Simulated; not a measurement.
# Fe2Ni4Se8, PBE: a self-consistent calculation at fixed positions

Program: an electronic-structure code (development build), plane waves with its own PAW datasets. The cell is disordered. It was generated, and needn't be a real material.

## Input

Lengths are in Å, energies in eV and positions fractional. Keys for the starting density, mixing and convergence are left out.

```yaml
crystal:
  lattice:
    - [5.562385, -0.119547, -1.025657]
    - [1.568211, 7.864097, 0.189497]
    - [-0.49905, -0.442999, 6.379405]
  atoms:
    - { symbol: Fe, position: [0.869666, 0.324796, 0.054731] }
    - { symbol: Fe, position: [0.378787, 0.178494, 0.132269] }
    - { symbol: Ni, position: [0.145663, 0.831348, 0.993567] }
    - { symbol: Ni, position: [0.473019, 0.772648, 0.738934] }
    - { symbol: Ni, position: [0.915262, 0.571573, 0.792552] }
    - { symbol: Ni, position: [0.073313, 0.375119, 0.482009] }
    - { symbol: Se, position: [0.405486, 0.463762, 0.832034] }
    - { symbol: Se, position: [0.697946, 0.271336, 0.609007] }
    - { symbol: Se, position: [0.349034, 0.066052, 0.523621] }
    - { symbol: Se, position: [0.559976, 0.805964, 0.314786] }
    - { symbol: Se, position: [0.241396, 0.524626, 0.188852] }
    - { symbol: Se, position: [0.869988, 0.048634, 0.328244] }
    - { symbol: Se, position: [0.042967, 0.718551, 0.474141] }
    - { symbol: Se, position: [0.705362, 0.033632, 0.893148] }
kpoints:
  mp_grid: { grid: [4, 3, 3], shift: [0.5, 0.5, 0.0] }
magnetization:
  spin_polarized: false
scf:
  occupations: { method: fermi_dirac }
  lower_state_search: "off"
hamiltonian:
  pseudopotentials: { kind: paw }
  xc: pbe
basis:
  ecutwfc: 420
```

## Result

- Free energy: -76062.8691 eV per cell, -5433.0621 eV per atom (its zero depends on the PAW datasets)
- Energy extrapolated to zero smearing: -76062.5003 eV per cell
- Valence electrons: 232
- k-points at the start of the run: 18
- Spin: not polarised

Electrons near each atom are the smooth valence density's integral over a sphere (radii in Å: Fe 1.40, Ni 1.38, Se 1.40). The spheres may overlap, only waves up to 11 Å⁻¹ are summed, and the values aren't ionic charges.

| Atom | Electrons |
|---|---|
| Fe 1 | 15.18 |
| Fe 2 | 15.08 |
| Ni 3 | 17.12 |
| Ni 4 | 17.21 |
| Ni 5 | 17.23 |
| Ni 6 | 17.25 |
| Se 7 | 14.90 |
| Se 8 | 14.86 |
| Se 9 | 14.93 |
| Se 10 | 14.82 |
| Se 11 | 14.85 |
| Se 12 | 14.85 |
| Se 13 | 14.87 |
| Se 14 | 14.92 |

Long-wave Fourier components of the smooth valence density, as its integral over the cell times exp(-iG·r), in electrons:

| h k l | d, Å | Re | Im |
|---|---|---|---|
| 0 1 0 | 7.907 | -3.66 | -0.60 |
| 0 0 1 | 6.201 | -1.32 | 7.00 |
| 1 0 0 | 5.402 | 4.80 | -8.97 |
| 0 1 -1 | 4.921 | 7.85 | 20.3 |
| 0 1 1 | 4.838 | -15.9 | -15.2 |
| 1 1 0 | 4.829 | -8.04 | 14.1 |
| 1 0 -1 | 4.694 | 9.91 | 13.7 |
| 1 1 -1 | 4.332 | 15.0 | 5.89 |
| 1 -1 0 | 4.165 | -43.5 | 16.4 |
| 0 2 0 | 3.954 | -8.66 | 7.51 |
| 1 -1 -1 | 3.794 | -15.1 | 8.88 |
| 1 0 1 | 3.647 | -21.3 | -14.1 |
| 1 2 0 | 3.461 | 13.4 | 0.82 |
| 1 1 1 | 3.440 | 31.1 | 15.4 |

This state isn't known to be the ground state.
